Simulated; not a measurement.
# La4Lu6Sn4, r2SCAN: a self-consistent calculation at fixed positions

Program: an electronic-structure code (development build), plane waves with its own PAW datasets. The cell is a known structure type with other elements put in, at an estimated volume. It was generated, and needn't be a real material.

## Input

Lengths are in Å, energies in eV and positions fractional. Keys for the starting density, mixing and convergence are left out.

```yaml
crystal:
  lattice:
    - [5.037616, 0.0, 0.0]
    - [-2.518808, 4.362708, 0.0]
    - [-2.518808, 1.454236, 16.515264]
  atoms:
    - { symbol: La, position: [0.42303, 0.57697, 0.26909] }
    - { symbol: La, position: [0.57697, 0.42303, 0.73091] }
    - { symbol: La, position: [0.5, 0.5, 0.5] }
    - { symbol: La, position: [0.0, 0.0, 0.0] }
    - { symbol: Lu, position: [0.06424, 0.93576, 0.19272] }
    - { symbol: Lu, position: [0.93576, 0.06424, 0.80728] }
    - { symbol: Lu, position: [0.20272, 0.79728, 0.60816] }
    - { symbol: Lu, position: [0.79728, 0.20272, 0.39184] }
    - { symbol: Lu, position: [0.35619, 0.64381, 0.06857] }
    - { symbol: Lu, position: [0.64381, 0.35619, 0.93143] }
    - { symbol: Sn, position: [0.12563, 0.87437, 0.37689] }
    - { symbol: Sn, position: [0.87437, 0.12563, 0.62311] }
    - { symbol: Sn, position: [0.29116, 0.70884, 0.87348] }
    - { symbol: Sn, position: [0.70884, 0.29116, 0.12652] }
kpoints:
  mp_grid: { grid: [4, 4, 1], shift: [0.5, 0.5, 0.0] }
magnetization:
  spin_polarized: false
scf:
  occupations: { method: fermi_dirac }
  lower_state_search: "off"
hamiltonian:
  pseudopotentials: { kind: paw }
  xc: r2scan
basis:
  ecutwfc: 500
```

## Result

- Free energy: -137679.5636 eV per cell, -9834.2545 eV per atom (its zero depends on the PAW datasets)
- Energy extrapolated to zero smearing: -137679.2809 eV per cell
- Valence electrons: 250
- k-points at the start of the run: 6
- Spin: not polarised

Electrons near each atom are the smooth valence density's integral over a sphere (radii in Å: La 1.40, Lu 1.40, Sn 1.40). The spheres may overlap, only waves up to 11 Å⁻¹ are summed, and the values aren't ionic charges.

| Atom | Electrons |
|---|---|
| La 1 | 8.36 |
| La 2 | 8.36 |
| La 3 | 8.30 |
| La 4 | 8.57 |
| Lu 5 | 23.02 |
| Lu 6 | 23.02 |
| Lu 7 | 22.94 |
| Lu 8 | 22.94 |
| Lu 9 | 23.07 |
| Lu 10 | 23.07 |
| Sn 11 | 12.51 |
| Sn 12 | 12.51 |
| Sn 13 | 12.45 |
| Sn 14 | 12.45 |

Long-wave Fourier components of the smooth valence density, as its integral over the cell times exp(-iG·r), in electrons:

| h k l | d, Å | Re | Im |
|---|---|---|---|
| 0 0 1 | 16.515 | 20.8 | 0.00 |
| 0 0 2 | 8.258 | 5.86 | 0.00 |
| 0 0 3 | 5.505 | -2.24 | 0.00 |
| 1 0 0 | 4.346 | 22.2 | 0.00 |
| 1 -1 -1 | 4.346 | 22.2 | 0.00 |
| 0 1 0 | 4.346 | 22.2 | 0.00 |
| 1 0 -1 | 4.297 | -13.3 | 0.00 |
| 1 -1 0 | 4.297 | -13.4 | 0.00 |
| 0 1 1 | 4.297 | -13.3 | 0.00 |
| 0 0 4 | 4.129 | -55.4 | 0.00 |
| 1 0 1 | 4.115 | -24.6 | 0.00 |
| 1 -1 -2 | 4.115 | -24.6 | 0.00 |
| 0 1 -1 | 4.115 | -24.6 | 0.00 |
| 1 0 -2 | 3.993 | 5.31 | 0.00 |

This state isn't known to be the ground state.
